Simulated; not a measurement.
# F2, r2SCAN: a self-consistent calculation at fixed positions

Program: an electronic-structure code (development build), plane waves with its own PAW datasets. The system is an isolated atom, molecule or cluster in a periodic box.

## Input

Lengths are in Å, energies in eV and positions fractional. Keys for the starting density, mixing and convergence are left out.

```yaml
crystal:
  lattice:
    - [11.3851, 0.0, 0.0]
    - [0.0, 11.267038, 0.0]
    - [0.0, 0.0, 11.231776]
  atoms:
    - { symbol: F, position: [0.524329311, 0.530210922, 0.48666441], spin: 1.0 }
    - { symbol: F, position: [0.475670689, 0.469789078, 0.51333559], spin: 1.0 }
kpoints:
  mp_grid: { grid: [1, 1, 1], shift: [0.0, 0.0, 0.0] }
magnetization:
  spin_polarized: true
scf:
  occupations: { method: fermi_dirac, width: 0.0117 }
hamiltonian:
  pseudopotentials: { kind: paw }
  xc: r2scan
basis:
  ecutwfc: 500
```

## Result

- Free energy: -1601.0790 eV per cell, -800.5395 eV per atom (its zero depends on the PAW datasets)
- Energy extrapolated to zero smearing: -1601.0790 eV per cell
- Valence electrons: 14
- k-points at the start of the run: 1
- Spin: collinear, with every site's spin moment under 0.01 μB

Electrons near each atom are the smooth valence density's integral over a sphere (radii in Å: F 0.96). The spheres may overlap, only waves up to 11 Å⁻¹ are summed, and the values aren't ionic charges.

| Atom | Electrons |
|---|---|
| F 1 | 8.88 |
| F 2 | 8.88 |

Long-wave Fourier components of the smooth valence density, as its integral over the cell times exp(-iG·r), in electrons:

| h k l | d, Å | Re | Im |
|---|---|---|---|
| 1 0 0 | 11.385 | -13.5 | 0.00 |
| 0 1 0 | 11.267 | -13.5 | 0.00 |
| 0 0 1 | 11.232 | -13.7 | 0.00 |
| 1 1 0 | 8.008 | 12.6 | 0.00 |
| 1 -1 0 | 8.008 | 13.4 | 0.00 |
| 1 0 1 | 7.996 | 13.4 | 0.00 |
| 1 0 -1 | 7.996 | 13.0 | 0.00 |
| 0 1 1 | 7.955 | 13.4 | 0.00 |
| 0 1 -1 | 7.955 | 12.9 | 0.00 |
| 1 1 1 | 6.521 | -12.7 | 0.00 |
| 1 1 -1 | 6.521 | -11.9 | 0.00 |
| 1 -1 1 | 6.521 | -13.1 | 0.00 |
| 1 -1 -1 | 6.521 | -13.1 | 0.00 |
| 2 0 0 | 5.693 | 12.3 | 0.00 |

This state isn't known to be the ground state.
